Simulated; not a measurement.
# YPdSn3, PBE: a self-consistent calculation at fixed positions

Program: an electronic-structure code (development build), plane waves with its own PAW datasets. The cell is a known structure type with other elements put in, then strained and with its atoms displaced. It was generated, and needn't be a real material.

## Input

Lengths are in Å, energies in eV and positions fractional. Keys for the starting density, mixing and convergence are left out.

```yaml
crystal:
  lattice:
    - [0.023431, 4.702128, 0.027067]
    - [4.730293, 0.023431, -0.010369]
    - [2.389017, 2.331051, -5.573044]
  atoms:
    - { symbol: "Y", position: [0.992253, 0.976545, 0.003047] }
    - { symbol: Pd, position: [0.629313, 0.652487, 0.732065] }
    - { symbol: Sn, position: [0.728269, 0.220097, 0.506118] }
    - { symbol: Sn, position: [0.248176, 0.710496, 0.513418] }
    - { symbol: Sn, position: [0.424828, 0.399267, 0.172551] }
kpoints:
  mp_grid: { grid: [4, 4, 3], shift: [0.0, 0.0, 0.0] }
magnetization:
  spin_polarized: false
scf:
  occupations: { method: fermi_dirac }
  lower_state_search: "off"
hamiltonian:
  pseudopotentials: { kind: paw }
  xc: pbe
basis:
  ecutwfc: 420
```

## Result

- Free energy: -28895.8407 eV per cell, -5779.1681 eV per atom (its zero depends on the PAW datasets)
- Energy extrapolated to zero smearing: -28895.7919 eV per cell
- Valence electrons: 71
- k-points at the start of the run: 26
- Spin: not polarised

Electrons near each atom are the smooth valence density's integral over a sphere (radii in Å: Y 1.40, Pd 1.40, Sn 1.40). The spheres may overlap, only waves up to 11 Å⁻¹ are summed, and the values aren't ionic charges.

| Atom | Electrons |
|---|---|
| Y 1 | 8.69 |
| Pd 2 | 17.54 |
| Sn 3 | 12.33 |
| Sn 4 | 12.29 |
| Sn 5 | 12.41 |

Long-wave Fourier components of the smooth valence density, as its integral over the cell times exp(-iG·r), in electrons:

| h k l | d, Å | Re | Im |
|---|---|---|---|
| 0 0 1 | 5.581 | -11.1 | 6.63 |
| 0 1 1 | 4.362 | -13.0 | -4.08 |
| 1 0 0 | 4.351 | -13.4 | 6.01 |
| 0 1 0 | 4.348 | -10.3 | 6.60 |
| 1 0 1 | 4.315 | -8.94 | -4.81 |
| 1 1 1 | 3.351 | 9.87 | -3.97 |
| 1 -1 0 | 3.318 | 9.41 | 2.39 |
| 1 0 -1 | 2.934 | 14.7 | -0.67 |
| 0 1 2 | 2.931 | 13.4 | 0.90 |
| 0 1 -1 | 2.918 | 16.9 | -1.35 |
| 1 0 2 | 2.901 | 13.7 | 1.72 |
| 1 1 0 | 2.880 | 21.1 | 1.44 |
| 1 1 2 | 2.867 | 23.7 | 7.79 |
| 1 -1 -1 | 2.866 | 25.5 | -6.66 |

This state isn't known to be the ground state.
